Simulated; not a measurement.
# O3PbTi, HSE06: a self-consistent calculation at fixed positions

Program: an electronic-structure code (development build), plane waves with its own PAW datasets. The cell is strained, with displaced atoms. It was generated, and needn't be a real material.

## Input

Lengths are in Å, energies in eV and positions fractional. Keys for the starting density, mixing and convergence are left out.

```yaml
crystal:
  lattice:
    - [3.93432885, -0.00851504, -0.0100419]
    - [-0.00851504, 3.99112786, 0.03347499]
    - [-0.01063584, 0.03545491, 4.2193481]
  atoms:
    - { symbol: O, position: [0.50330566, 0.00883248, 0.6002652] }
    - { symbol: O, position: [0.9925746, 0.48186694, 0.61043124] }
    - { symbol: O, position: [0.51158947, 0.49329537, 0.12698815] }
    - { symbol: Pb, position: [0.98834741, 0.01324219, 0.02182912] }
    - { symbol: Ti, position: [0.51155585, 0.48781231, 0.53313569] }
kpoints:
  mp_grid: { grid: [3, 3, 3], shift: [0, 0, 0] }
magnetization:
  spin_polarized: false
scf:
  occupations: { method: fermi_dirac, width: 0.0227 }
hamiltonian:
  pseudopotentials: { kind: paw }
  xc: hse06
basis:
  ecutwfc: 420
```

## Result

The hybrid ran on the mesh above. Its free energy and density were then corrected to a 5×5×4 mesh, by adding the change that a PBE run showed between the two meshes.

- Free energy: -16114.6833 eV per cell, -3222.9367 eV per atom (its zero depends on the PAW datasets)
- Valence electrons: 44
- k-points at the start of the run: 14
- Spin: not polarised

Electrons near each atom are the smooth valence density's integral over a sphere (radii in Å: O 0.95, Pb 1.40, Ti 1.40). The spheres may overlap, only waves up to 11 Å⁻¹ are summed, and the values aren't ionic charges.

| Atom | Electrons |
|---|---|
| O 1 | 5.72 |
| O 2 | 5.73 |
| O 3 | 5.76 |
| Pb 4 | 11.73 |
| Ti 5 | 12.06 |

Long-wave Fourier components of the smooth valence density, as the integral over the cell of the density times exp(-iG·r), in electrons:

| h k l | d, Å | Re | Im |
|---|---|---|---|
| 0 0 1 | 4.219 | -3.69 | 3.17 |
| 0 1 0 | 3.991 | -4.30 | -2.54 |
| 1 0 0 | 3.934 | -4.31 | 2.03 |
| 0 1 1 | 2.924 | 11.0 | 0.98 |
| 1 0 -1 | 2.885 | 10.9 | -0.99 |
| 0 1 -1 | 2.875 | 10.1 | -0.15 |
| 1 0 1 | 2.870 | 10.8 | 0.99 |
| 1 -1 0 | 2.808 | 9.14 | -0.33 |
| 1 1 0 | 2.796 | 9.35 | -0.53 |
| 1 -1 -1 | 2.354 | 8.42 | 8.17 |
| 1 1 1 | 2.339 | 8.36 | -6.71 |
| 1 1 -1 | 2.322 | 8.04 | 6.80 |
| 1 -1 1 | 2.321 | 8.09 | -5.45 |
| 0 0 2 | 2.109 | 10.6 | -12.9 |

This state isn't known to be the ground state.
